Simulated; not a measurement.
# Sr2Fe4As4, PBE: a self-consistent calculation at fixed positions

Program: an electronic-structure code (development build), plane waves with its own PAW datasets. The cell is a crystal's, with a point defect. It was generated, and needn't be a real material.

## Input

Lengths are in Å, energies in eV and positions fractional. Keys for the starting density, mixing and convergence are left out.

```yaml
crystal:
  lattice:
    - [-5.457795, 0.009611, -0.018587]
    - [0.015733, 2.700464, 6.032341]
    - [-0.009506, 5.412449, -0.00517]
  atoms:
    - { symbol: Sr, position: [0.042463, 0.975466, 0.050587], spin: 0.0 }
    - { symbol: Sr, position: [0.474086, 0.033932, 0.490976], spin: 0.0 }
    - { symbol: Fe, position: [0.258943, 0.524037, 0.425668], spin: 4.0 }
    - { symbol: Fe, position: [0.771413, 0.49677, 0.950881], spin: 4.0 }
    - { symbol: As, position: [0.239311, 0.507118, 0.96142], spin: 0.0 }
    - { symbol: Fe, position: [0.756293, 0.490516, 0.473735], spin: 4.0 }
    - { symbol: Fe, position: [0.993455, 0.686904, 0.650911], spin: 4.0 }
    - { symbol: As, position: [0.547938, 0.724672, 0.14376], spin: 0.0 }
    - { symbol: As, position: [0.927907, 0.322433, 0.301669], spin: 0.0 }
    - { symbol: As, position: [0.538683, 0.299662, 0.814733], spin: 0.0 }
kpoints:
  mp_grid: { grid: [4, 3, 4], shift: [0.5, 0.5, 0.0] }
magnetization:
  spin_polarized: true
scf:
  occupations: { method: fermi_dirac }
hamiltonian:
  pseudopotentials: { kind: paw }
  xc: pbe
basis:
  ecutwfc: 420
```

## Result

- Free energy: -44432.5836 eV per cell, -4443.2584 eV per atom (its zero depends on the PAW datasets)
- Energy extrapolated to zero smearing: -44432.4475 eV per cell
- Valence electrons: 144
- k-points at the start of the run: 24
- Spin: collinear
- Total spin moment of the cell: about 4.1 μB

Electrons near each atom are the smooth valence density's integral over a sphere (radii in Å: Sr 1.40, Fe 1.40, As 1.40). The spheres may overlap, only waves up to 11 Å⁻¹ are summed, and the values aren't ionic charges. The spin moments are the program's own, from other spheres that don't overlap.

| Atom | Electrons | Spin moment, μB |
|---|---|---|
| Sr 1 | 8.11 | -0.01 |
| Sr 2 | 8.10 | -0.01 |
| Fe 3 | 15.98 | 1.53 |
| Fe 4 | 17.07 | 0.45 |
| As 5 | 14.58 | -0.01 |
| Fe 6 | 17.02 | 0.24 |
| Fe 7 | 16.44 | 1.72 |
| As 8 | 14.56 | -0.01 |
| As 9 | 15.32 | 0.00 |
| As 10 | 14.70 | -0.01 |

Long-wave Fourier components of the smooth valence density, as its integral over the cell times exp(-iG·r), in electrons:

| h k l | d, Å | Re | Im |
|---|---|---|---|
| 0 1 0 | 6.035 | -59.3 | 3.15 |
| 1 0 0 | 5.458 | 3.30 | 11.4 |
| 0 0 1 | 4.942 | -0.41 | -2.94 |
| 0 1 1 | 4.935 | 3.15 | -1.61 |
| 1 -1 0 | 4.062 | -14.0 | -12.5 |
| 1 1 0 | 4.034 | 0.16 | -3.54 |
| 1 0 1 | 3.674 | -9.17 | -0.80 |
| 1 1 1 | 3.661 | -21.9 | -7.60 |
| 1 -1 -1 | 3.660 | -20.2 | 6.37 |
| 1 0 -1 | 3.652 | -7.48 | 2.07 |
| 0 1 -1 | 3.232 | 2.10 | 1.92 |
| 0 2 1 | 3.226 | 2.67 | 4.23 |
| 0 2 0 | 3.017 | 20.3 | -0.46 |
| 1 -1 1 | 2.790 | 47.3 | 5.58 |

This state isn't known to be the ground state.
